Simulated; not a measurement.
# La2Br6, r2SCAN0: a self-consistent calculation at fixed positions

Program: an electronic-structure code (development build), plane waves with its own PAW datasets. The cell is a known structure type with other elements put in, then strained and with its atoms displaced. It was generated, and needn't be a real material.

## Input

Lengths are in Å, energies in eV and positions fractional. Keys for the starting density, mixing and convergence are left out.

```yaml
crystal:
  lattice:
    - [4.13652, 7.091981, -0.02954]
    - [-4.037398, 7.034753, 0.01618]
    - [-0.025566, -0.004313, 4.52202]
  atoms:
    - { symbol: La, position: [0.669433, 0.673541, 0.277715] }
    - { symbol: La, position: [0.29022, 0.347538, 0.79184] }
    - { symbol: Br, position: [0.287974, 0.114384, 0.327938] }
    - { symbol: Br, position: [0.886239, 0.42156, 0.695593] }
    - { symbol: Br, position: [0.604075, 0.283203, 0.216158] }
    - { symbol: Br, position: [0.723989, 0.912253, 0.808692] }
    - { symbol: Br, position: [0.083482, 0.627024, 0.24724] }
    - { symbol: Br, position: [0.413854, 0.679047, 0.697049] }
kpoints:
  mp_grid: { grid: [2, 2, 2], shift: [0, 0, 0] }
magnetization:
  spin_polarized: false
scf:
  occupations: { method: fermi_dirac, width: 0.0302 }
hamiltonian:
  pseudopotentials: { kind: paw }
  xc: r2scan0
basis:
  ecutwfc: 500
```

## Result

The hybrid ran on the mesh above. Its free energy and density were then corrected to a 3×3×4 mesh, by adding the change that an r2SCAN run showed between the two meshes.

- Free energy: -29300.7161 eV per cell, -3662.5895 eV per atom (its zero depends on the PAW datasets)
- Valence electrons: 64
- k-points at the start of the run: 8
- Spin: not polarised

Electrons near each atom are the smooth valence density's integral over a sphere (radii in Å: La 1.40, Br 1.40). The spheres may overlap, only waves up to 11 Å⁻¹ are summed, and the values aren't ionic charges.

| Atom | Electrons |
|---|---|
| La 1 | 8.04 |
| La 2 | 8.00 |
| Br 3 | 6.19 |
| Br 4 | 6.24 |
| Br 5 | 6.13 |
| Br 6 | 6.13 |
| Br 7 | 6.17 |
| Br 8 | 6.18 |

Long-wave Fourier components of the smooth valence density, as its integral over the cell times exp(-iG·r), in electrons:

| h k l | d, Å | Re | Im |
|---|---|---|---|
| 1 0 0 | 7.117 | -8.97 | 0.87 |
| 1 1 0 | 7.063 | -13.1 | 1.35 |
| 0 1 0 | 7.032 | -12.5 | 0.78 |
| 0 0 1 | 4.522 | -2.10 | -0.34 |
| 2 1 0 | 4.105 | 0.66 | 2.84 |
| 1 -1 0 | 4.087 | 4.36 | 0.64 |
| 1 2 0 | 4.055 | 3.12 | 2.73 |
| 1 0 -1 | 3.835 | -2.45 | 0.67 |
| 0 1 1 | 3.818 | 2.87 | -2.64 |
| 1 1 -1 | 3.811 | 1.24 | 7.04 |
| 1 1 1 | 3.805 | -0.74 | 6.62 |
| 1 0 1 | 3.798 | 2.01 | 2.14 |
| 0 1 -1 | 3.788 | -0.83 | 0.03 |
| 2 0 0 | 3.559 | -8.75 | -1.25 |

This state isn't known to be the ground state.
